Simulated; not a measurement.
# Ag6K2Se4, r2SCAN: a self-consistent calculation at fixed positions

Program: an electronic-structure code (development build), plane waves with its own PAW datasets. The cell is strained, with displaced atoms. It was generated, and needn't be a real material.

## Input

Lengths are in Å, energies in eV and positions fractional. Keys for the starting density, mixing and convergence are left out.

```yaml
crystal:
  lattice:
    - [-0.197641, 4.24644, -0.052956]
    - [8.057545, -2.497628, 0.037658]
    - [3.60959, -0.074853, -7.948943]
  atoms:
    - { symbol: Ag, position: [0.744739, 0.391446, 0.54199] }
    - { symbol: Ag, position: [0.317433, 0.649041, 0.416606] }
    - { symbol: K, position: [0.141277, 0.279517, 0.982912] }
    - { symbol: K, position: [0.9281, 0.72792, 0.037435] }
    - { symbol: Ag, position: [0.596614, 0.17964, 0.345032] }
    - { symbol: Ag, position: [0.422862, 0.781976, 0.665222] }
    - { symbol: Se, position: [0.511271, 0.038677, 0.7737] }
    - { symbol: Se, position: [0.422486, 0.961341, 0.193348] }
    - { symbol: Se, position: [0.199877, 0.422845, 0.282085] }
    - { symbol: Se, position: [0.781501, 0.596303, 0.702737] }
    - { symbol: Ag, position: [0.111581, 0.139882, 0.593869] }
    - { symbol: Ag, position: [0.955135, 0.905206, 0.385197] }
kpoints:
  mp_grid: { grid: [5, 3, 3], shift: [0.5, 0.5, 0.0] }
magnetization:
  spin_polarized: false
scf:
  occupations: { method: fermi_dirac }
  lower_state_search: "off"
hamiltonian:
  pseudopotentials: { kind: paw }
  xc: r2scan
basis:
  ecutwfc: 500
```

## Result

- Free energy: -70626.0670 eV per cell, -5885.5056 eV per atom (its zero depends on the PAW datasets)
- Energy extrapolated to zero smearing: -70626.0659 eV per cell
- Valence electrons: 196
- k-points at the start of the run: 23
- Spin: not polarised

Electrons near each atom are the smooth valence density's integral over a sphere (radii in Å: Ag 1.40, K 1.40, Se 1.40). The spheres may overlap, only waves up to 11 Å⁻¹ are summed, and the values aren't ionic charges.

| Atom | Electrons |
|---|---|
| Ag 1 | 18.18 |
| Ag 2 | 18.26 |
| K 3 | 7.85 |
| K 4 | 7.87 |
| Ag 5 | 18.13 |
| Ag 6 | 18.21 |
| Se 7 | 15.16 |
| Se 8 | 15.25 |
| Se 9 | 15.12 |
| Se 10 | 15.15 |
| Ag 11 | 18.18 |
| Ag 12 | 18.15 |

Long-wave Fourier components of the smooth valence density, as its integral over the cell times exp(-iG·r), in electrons:

| h k l | d, Å | Re | Im |
|---|---|---|---|
| 0 0 1 | 7.952 | -63.9 | -6.07 |
| 0 1 0 | 7.227 | 13.7 | 2.33 |
| 0 1 1 | 6.966 | -2.42 | -0.87 |
| 0 1 -1 | 4.503 | 14.8 | 4.31 |
| 0 1 2 | 4.316 | -12.7 | -6.06 |
| 1 -1 0 | 4.169 | -22.0 | -2.43 |
| 0 0 2 | 3.976 | -17.4 | -1.00 |
| 0 2 1 | 3.962 | 26.8 | -0.91 |
| 1 0 0 | 3.961 | -14.3 | -9.37 |
| 1 -1 -1 | 3.846 | -7.80 | -6.15 |
| 1 0 1 | 3.755 | -17.2 | -9.83 |
| 0 2 0 | 3.613 | 0.95 | -6.69 |
| 1 -1 1 | 3.556 | 11.2 | 2.70 |
| 0 2 2 | 3.483 | -26.6 | 8.13 |

This state isn't known to be the ground state.
